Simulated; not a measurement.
# TmC3, a composed functional: a self-consistent calculation at fixed positions

Program: an electronic-structure code (development build), plane waves with its own PAW datasets. The cell is a known structure type with other elements put in, then strained and with its atoms displaced. It was generated, and needn't be a real material.

## Input

Lengths are in Å, energies in eV and positions fractional. Keys for the starting density, mixing and convergence are left out.

```yaml
crystal:
  lattice:
    - [3.44555, -0.006087, 0.024116]
    - [-0.006087, 3.519449, 0.008911]
    - [0.024116, 0.008911, 3.504706]
  atoms:
    - { symbol: Tm, position: [0.03491, 0.994454, 0.012155] }
    - { symbol: C, position: [0.031324, 0.514539, 0.493335] }
    - { symbol: C, position: [0.468749, 0.955465, 0.518663] }
    - { symbol: C, position: [0.429878, 0.454635, 0.002698] }
kpoints:
  mp_grid: { grid: [5, 5, 5], shift: [0.0, 0.5, 0.5] }
magnetization:
  spin_polarized: false
scf:
  occupations: { method: fermi_dirac }
  lower_state_search: standard
hamiltonian:
  pseudopotentials: { kind: paw }
  xc: { exchange: r2scan, correlation: pbe }
basis:
  ecutwfc: 500
```

## Result

- Free energy: -13666.5672 eV per cell, -3416.6418 eV per atom (its zero depends on the PAW datasets)
- Energy extrapolated to zero smearing: -13666.4926 eV per cell
- Valence electrons: 35
- k-points at the start of the run: 63
- Spin: not polarised

Electrons near each atom are the smooth valence density's integral over a sphere (radii in Å: Tm 1.40, C 1.06). The spheres may overlap, only waves up to 11 Å⁻¹ are summed, and the values aren't ionic charges.

| Atom | Electrons |
|---|---|
| Tm 1 | 21.41 |
| C 2 | 3.33 |
| C 3 | 3.38 |
| C 4 | 3.45 |

Long-wave Fourier components of the smooth valence density, as its integral over the cell times exp(-iG·r), in electrons:

| h k l | d, Å | Re | Im |
|---|---|---|---|
| 0 1 0 | 3.519 | 14.6 | 0.79 |
| 0 0 1 | 3.504 | 14.5 | -1.16 |
| 1 0 0 | 3.445 | 14.2 | -5.79 |
| 0 1 1 | 2.490 | 12.2 | -1.40 |
| 0 1 -1 | 2.477 | 12.2 | 0.12 |
| 1 0 1 | 2.474 | 11.6 | -4.42 |
| 1 -1 0 | 2.466 | 11.6 | -2.96 |
| 1 1 0 | 2.458 | 11.5 | -1.75 |
| 1 0 -1 | 2.440 | 11.9 | -1.87 |
| 1 1 1 | 2.025 | 14.2 | -2.10 |
| 1 -1 1 | 2.023 | 14.4 | -3.87 |
| 1 -1 -1 | 2.011 | 14.7 | -1.94 |
| 1 1 -1 | 2.000 | 14.1 | -0.21 |
| 0 2 0 | 1.760 | 11.9 | 1.42 |

This state isn't known to be the ground state.
